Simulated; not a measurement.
# Ag3Bi3Se6, PBE: a self-consistent calculation at fixed positions

Program: an electronic-structure code (development build), plane waves with its own PAW datasets. The cell is a slab in vacuum. It was generated, and needn't be a real material.

## Input

Lengths are in Å, energies in eV and positions fractional. Keys for the starting density, mixing and convergence are left out.

```yaml
crystal:
  lattice:
    - [4.144034, 0.0, 0.0]
    - [-2.627082, -20.010991, 0.0]
    - [0.0, 0.0, 20.28192476]
  atoms:
    - { symbol: Ag, position: [0.096486, 0.996955, 0.43318865] }
    - { symbol: Bi, position: [0.248695, 0.489664, 0.52288356] }
    - { symbol: Ag, position: [0.880865, 0.649599, 0.49368492] }
    - { symbol: Ag, position: [0.679769, 0.304484, 0.54571367] }
    - { symbol: Bi, position: [0.067175, 0.128288, 0.57098121] }
    - { symbol: Bi, position: [0.378686, 0.822563, 0.46463903] }
    - { symbol: Se, position: [0.175475, 0.249608, 0.46686263] }
    - { symbol: Se, position: [0.402731, 0.70918, 0.55002421] }
    - { symbol: Se, position: [0.058712, 0.892518, 0.54481731] }
    - { symbol: Se, position: [0.626105, 0.054267, 0.49253052] }
    - { symbol: Se, position: [0.741088, 0.388437, 0.44053232] }
    - { symbol: Se, position: [0.433635, 0.573985, 0.42901879] }
kpoints:
  mp_grid: { grid: [5, 1, 1], shift: [0.0, 0.5, 0.0] }
magnetization:
  spin_polarized: false
scf:
  occupations: { method: fermi_dirac }
hamiltonian:
  pseudopotentials: { kind: paw }
  xc: pbe
basis:
  ecutwfc: 420
efield:
  axis: 3
  dipole_correction: true
```

## Result

- Free energy: -92771.3735 eV per cell, -7730.9478 eV per atom (its zero depends on the PAW datasets)
- Energy extrapolated to zero smearing: -92771.2027 eV per cell
- Valence electrons: 198
- k-points at the start of the run: 3
- Spin: not polarised

Electrons near each atom are the smooth valence density's integral over a sphere (radii in Å: Ag 1.40, Bi 1.40, Se 1.40). The spheres may overlap, only waves up to 11 Å⁻¹ are summed, and the values aren't ionic charges.

| Atom | Electrons |
|---|---|
| Ag 1 | 17.89 |
| Bi 2 | 12.65 |
| Ag 3 | 17.99 |
| Ag 4 | 17.85 |
| Bi 5 | 12.61 |
| Bi 6 | 12.67 |
| Se 7 | 14.65 |
| Se 8 | 14.84 |
| Se 9 | 14.78 |
| Se 10 | 14.91 |
| Se 11 | 14.64 |
| Se 12 | 14.88 |

Long-wave Fourier components of the smooth valence density, as its integral over the cell times exp(-iG·r), in electrons:

| h k l | d, Å | Re | Im |
|---|---|---|---|
| 0 0 1 | 20.282 | -187 | -5.25 |
| 0 1 0 | 20.011 | 0.38 | 0.42 |
| 0 1 1 | 14.245 | 1.45 | 2.98 |
| 0 1 -1 | 14.245 | -1.38 | -4.97 |
| 0 0 2 | 10.141 | 156 | 9.16 |
| 0 2 0 | 10.005 | 1.48 | -5.79 |
| 0 1 2 | 9.046 | -2.97 | -3.95 |
| 0 1 -2 | 9.046 | 0.78 | 8.98 |
| 0 2 1 | 8.973 | 1.89 | -7.84 |
| 0 2 -1 | 8.973 | -2.60 | 18.3 |
| 0 2 2 | 7.122 | -6.02 | 19.0 |
| 0 2 -2 | 7.122 | 0.89 | -26.9 |
| 0 0 3 | 6.761 | -113 | -10.8 |
| 0 3 0 | 6.670 | 29.9 | 8.44 |

This state isn't known to be the ground state.
